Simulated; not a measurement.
# Se4TiZr, a composed functional: a self-consistent calculation at fixed positions

Program: an electronic-structure code (development build), plane waves with its own PAW datasets. The cell matches entry 1523424 of the Crystallography Open Database, at 1.002 times its volume per atom.

## Input

Lengths are in Å, energies in eV and positions fractional. Keys for the starting density, mixing and convergence are left out.

```yaml
crystal:
  lattice:
    - [6.103046, 0.0, 0.0]
    - [0.0, 3.670832, 0.0]
    - [0.0, 0.0, 6.203096]
  atoms:
    - { symbol: Se, position: [0.25, 0.0, 0.33] }
    - { symbol: Se, position: [0.75, 0.0, 0.67] }
    - { symbol: Ti, position: [0.0, 0.0, 0.0], spin: 1.0 }
    - { symbol: Se, position: [0.25, 0.5, 0.83] }
    - { symbol: Se, position: [0.75, 0.5, 0.17] }
    - { symbol: Zr, position: [0.0, 0.5, 0.5] }
kpoints:
  mp_grid: { grid: [2, 3, 2], shift: [0, 0, 0] }
magnetization:
  spin_polarized: true
scf:
  occupations: { method: methfessel_paxton, width: 0.0893 }
hamiltonian:
  pseudopotentials: { kind: paw }
  xc: { exchange: pbesol, correlation: pbesol, exx: { coeff: 0.182 } }
basis:
  ecutwfc: 420
```

## Result

The hybrid ran on the mesh above. Its free energy and density were then corrected to a 3×5×3 mesh, by adding the change that a PBEsol run showed between the two meshes.

- Free energy: -28366.2905 eV per cell, -4727.7151 eV per atom (its zero depends on the PAW datasets)
- Valence electrons: 88
- k-points at the start of the run: 8
- Spin: collinear, with every site's spin moment under 0.01 μB

Electrons near each atom are the smooth valence density's integral over a sphere (radii in Å: Se 1.40, Ti 1.40, Zr 1.40). The spheres may overlap, only waves up to 11 Å⁻¹ are summed, and the values aren't ionic charges.

| Atom | Electrons |
|---|---|
| Se 1 | 15.18 |
| Se 2 | 15.18 |
| Ti 3 | 10.79 |
| Se 4 | 15.12 |
| Se 5 | 15.12 |
| Zr 6 | 10.16 |

Long-wave Fourier components of the smooth valence density, as its integral over the cell times exp(-iG·r), in electrons:

| h k l | d, Å | Re | Im |
|---|---|---|---|
| 0 0 1 | 6.203 | 0.52 | 0.00 |
| 1 0 0 | 6.103 | 20.0 | 0.00 |
| 1 0 1 | 4.350 | 0.81 | 0.00 |
| 1 0 -1 | 4.350 | 0.88 | 0.00 |
| 0 1 0 | 3.671 | 1.06 | 0.00 |
| 0 1 1 | 3.159 | -8.10 | 0.00 |
| 0 1 -1 | 3.159 | -8.10 | 0.00 |
| 1 1 0 | 3.146 | 1.26 | 0.00 |
| 1 -1 0 | 3.146 | 1.26 | 0.00 |
| 0 0 2 | 3.102 | -10.5 | 0.00 |
| 2 0 0 | 3.051 | -30.9 | 0.00 |
| 1 1 1 | 2.805 | -24.5 | 0.00 |
| 1 1 -1 | 2.805 | 48.6 | 0.00 |
| 1 -1 1 | 2.805 | -24.5 | 0.00 |

This state isn't known to be the ground state.
